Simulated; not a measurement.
# Li4Y4O7, a composed functional: a self-consistent calculation at fixed positions

Program: an electronic-structure code (development build), plane waves with its own PAW datasets. The cell is a crystal's, with a point defect. It was generated, and needn't be a real material.

## Input

Lengths are in Å, energies in eV and positions fractional. Keys for the starting density, mixing and convergence are left out.

```yaml
crystal:
  lattice:
    - [6.026009, 0.025556, -0.040556]
    - [0.025827, 6.014423, -0.015287]
    - [-2.981806, -0.025943, 5.414533]
  atoms:
    - { symbol: Li, position: [0.238883, 0.610528, 0.012231] }
    - { symbol: Li, position: [0.74167, 0.146622, 0.524935] }
    - { symbol: Li, position: [0.768441, 0.377645, 0.042009] }
    - { symbol: Li, position: [0.260029, 0.857806, 0.509027] }
    - { symbol: "Y", position: [0.266218, 0.134779, 0.020844] }
    - { symbol: "Y", position: [0.722399, 0.620938, 0.492597] }
    - { symbol: "Y", position: [0.742614, 0.890627, 0.014129] }
    - { symbol: "Y", position: [0.290032, 0.381378, 0.53839] }
    - { symbol: O, position: [0.013998, 0.171014, 0.218554] }
    - { symbol: O, position: [0.017969, 0.659584, 0.279195] }
    - { symbol: O, position: [0.976857, 0.875335, 0.798781] }
    - { symbol: O, position: [0.936713, 0.360902, 0.647991] }
    - { symbol: O, position: [0.421387, 0.113238, 0.743141] }
    - { symbol: O, position: [0.558435, 0.616691, 0.738775] }
    - { symbol: O, position: [0.551486, 0.893325, 0.269193] }
kpoints:
  mp_grid: { grid: [4, 3, 4], shift: [0.0, 0.0, 0.5] }
magnetization:
  spin_polarized: false
scf:
  occupations: { method: gaussian, width: 0.0814 }
  lower_state_search: "off"
hamiltonian:
  pseudopotentials: { kind: paw }
  xc: { exchange: r2scan, correlation: pbe }
basis:
  ecutwfc: 500
```

## Result

- Free energy: -20260.0337 eV per cell, -1350.6689 eV per atom (its zero depends on the PAW datasets)
- Energy extrapolated to zero smearing: -20260.0337 eV per cell
- Valence electrons: 98
- k-points at the start of the run: 24
- Spin: not polarised

Electrons near each atom are the smooth valence density's integral over a sphere (radii in Å: Li 1.40, Y 1.40, O 0.95). The spheres may overlap, only waves up to 11 Å⁻¹ are summed, and the values aren't ionic charges.

| Atom | Electrons |
|---|---|
| Li 1 | 2.70 |
| Li 2 | 3.90 |
| Li 3 | 3.26 |
| Li 4 | 3.30 |
| Y 5 | 8.96 |
| Y 6 | 9.41 |
| Y 7 | 9.09 |
| Y 8 | 9.39 |
| O 9 | 5.76 |
| O 10 | 5.73 |
| O 11 | 5.72 |
| O 12 | 5.82 |
| O 13 | 5.84 |
| O 14 | 5.84 |
| O 15 | 5.80 |

Long-wave Fourier components of the smooth valence density, as its integral over the cell times exp(-iG·r), in electrons:

| h k l | d, Å | Re | Im |
|---|---|---|---|
| 0 1 0 | 6.014 | 3.59 | 1.92 |
| 0 0 1 | 5.394 | -2.96 | 3.74 |
| 1 0 -1 | 5.263 | 1.94 | 5.04 |
| 1 0 0 | 5.259 | 2.00 | 3.20 |
| 0 1 -1 | 4.026 | 14.4 | 4.23 |
| 0 1 1 | 4.006 | 21.3 | -3.50 |
| 1 1 -1 | 3.980 | -0.12 | -0.34 |
| 1 1 0 | 3.969 | -17.6 | -4.72 |
| 1 -1 0 | 3.949 | 12.9 | 1.13 |
| 1 -1 -1 | 3.941 | -3.76 | -6.83 |
| 1 0 -2 | 3.089 | -2.27 | 0.52 |
| 1 0 1 | 3.087 | 2.24 | -6.75 |
| 2 0 -1 | 3.013 | 7.73 | -1.70 |
| 0 2 0 | 3.007 | -2.41 | -3.30 |

This state isn't known to be the ground state.
